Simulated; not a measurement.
# Ag2Dy2, PBE: a self-consistent calculation at fixed positions

Program: an electronic-structure code (development build), plane waves with its own PAW datasets. The cell is strained, with displaced atoms. It was generated, and needn't be a real material.

## Input

Lengths are in Å, energies in eV and positions fractional. Keys for the starting density, mixing and convergence are left out.

```yaml
crystal:
  lattice:
    - [7.486295, 0.050682, 0.126902]
    - [0.025341, 3.670832, -0.024645]
    - [0.063451, -0.024645, 3.728778]
  atoms:
    - { symbol: Ag, position: [0.013914, 0.976686, 0.93312] }
    - { symbol: Ag, position: [0.555955, 0.123786, 0.967263] }
    - { symbol: Dy, position: [0.284816, 0.430339, 0.54255] }
    - { symbol: Dy, position: [0.791061, 0.505998, 0.484249] }
kpoints:
  mp_grid: { grid: [3, 5, 5], shift: [0.0, 0.0, 0.5] }
magnetization:
  spin_polarized: false
scf:
  occupations: { method: fermi_dirac }
  lower_state_search: "off"
hamiltonian:
  pseudopotentials: { kind: paw }
  xc: pbe
basis:
  ecutwfc: 420
```

## Result

- Free energy: -36385.6699 eV per cell, -9096.4175 eV per atom (its zero depends on the PAW datasets)
- Energy extrapolated to zero smearing: -36384.8716 eV per cell
- Valence electrons: 78
- k-points at the start of the run: 38
- Spin: not polarised

Electrons near each atom are the smooth valence density's integral over a sphere (radii in Å: Ag 1.40, Dy 1.40). The spheres may overlap, only waves up to 11 Å⁻¹ are summed, and the values aren't ionic charges.

| Atom | Electrons |
|---|---|
| Ag 1 | 18.10 |
| Ag 2 | 18.11 |
| Dy 3 | 17.87 |
| Dy 4 | 17.90 |

Long-wave Fourier components of the smooth valence density, as its integral over the cell times exp(-iG·r), in electrons:

| h k l | d, Å | Re | Im |
|---|---|---|---|
| 1 0 0 | 7.482 | 1.71 | 4.39 |
| 2 0 0 | 3.741 | -0.39 | 1.40 |
| 0 0 1 | 3.727 | -0.97 | 11.3 |
| 0 1 0 | 3.670 | -2.94 | -13.5 |
| 1 0 1 | 3.382 | 3.60 | 5.04 |
| 1 1 0 | 3.314 | 0.88 | 13.3 |
| 1 0 -1 | 3.292 | -5.03 | 1.38 |
| 1 -1 0 | 3.277 | 6.10 | -11.2 |
| 2 0 1 | 2.687 | 40.9 | -15.0 |
| 2 1 0 | 2.639 | 33.7 | -17.7 |
| 0 1 -1 | 2.633 | 37.3 | -6.59 |
| 2 -1 0 | 2.602 | 39.2 | -16.7 |
| 0 1 1 | 2.597 | 41.4 | 2.58 |
| 2 0 -1 | 2.596 | 36.6 | -23.6 |

This state isn't known to be the ground state.
